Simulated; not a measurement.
# AmSb, r2SCAN with spin-orbit coupling: a self-consistent calculation at fixed positions

Program: an electronic-structure code (development build), plane waves with its own PAW datasets. The cell matches entry 1008975 of the Crystallography Open Database, at 1.012 times its volume per atom.

## Input

Lengths are in Å, energies in eV and positions fractional. Keys for the starting density, mixing and convergence are left out.

```yaml
crystal:
  lattice:
    - [0.0, 3.132125, 3.132125]
    - [3.132125, 0.0, 3.132125]
    - [3.132125, 3.132125, 0.0]
  atoms:
    - { symbol: Am, position: [0.0, 0.0, 0.0], spin: 6, spin_axis: [0.70711, 0.70711, 0.0] }
    - { symbol: Sb, position: [0.5, 0.5, 0.5] }
kpoints:
  mp_grid: { grid: [5, 5, 5], shift: [0.0, 0.0, 0.0] }
magnetization:
  noncollinear: true
  spin_orbit: true
scf:
  occupations: { method: fermi_dirac }
hamiltonian:
  pseudopotentials: { kind: paw_fr }
  xc: r2scan
basis:
  ecutwfc: 500
```

## Result

- Free energy: -22084.9759 eV per cell, -11042.4880 eV per atom (its zero depends on the PAW datasets)
- Energy extrapolated to zero smearing: -22084.9219 eV per cell
- Valence electrons: 32
- k-points at the start of the run: 27
- Spin: spinor wavefunctions
- Total spin moment of the cell: about (4.2, 4.2, 0.0) μB

Electrons near each atom are the smooth valence density's integral over a sphere (radii in Å: Am 1.40, Sb 1.40). The spheres may overlap, only waves up to 11 Å⁻¹ are summed, and the values aren't ionic charges. The spin moments are the program's own, under a smooth weight round each atom that overlaps its neighbours', so an atom can show some of a neighbour's spin and they needn't add up to the total.

| Atom | Electrons | Spin moment (x, y, z), μB |
|---|---|---|
| Am 1 | 14.31 | 3.77, 3.77, 0.00 |
| Sb 2 | 13.34 | -0.08, -0.08, 0.00 |

Long-wave Fourier components of the smooth valence density, as the integral over the cell of the density times exp(-iG·r), in electrons:

| h k l | d, Å | Re | Im |
|---|---|---|---|
| 0 1 1 | 3.132 | 18.3 | 0.00 |
| 1 0 1 | 3.132 | 18.3 | 0.00 |
| 1 1 0 | 3.132 | 18.3 | 0.00 |
| 0 1 -1 | 2.215 | 12.2 | 0.00 |
| 1 0 -1 | 2.215 | 12.2 | 0.00 |
| 1 1 2 | 2.215 | 12.2 | 0.00 |
| 1 2 1 | 2.215 | 12.2 | 0.00 |
| 1 -1 0 | 2.215 | 12.3 | 0.00 |
| 2 1 1 | 2.215 | 12.2 | 0.00 |
| 0 1 2 | 1.889 | -1.21 | 0.00 |
| 0 2 1 | 1.889 | -1.18 | 0.00 |
| 1 0 2 | 1.889 | -1.21 | 0.00 |
| 1 1 -1 | 1.889 | -1.18 | 0.00 |
| 1 2 0 | 1.889 | -1.18 | 0.00 |

This state isn't known to be the ground state. An open f shell has many self-consistent states, and a run often ends in a higher one.
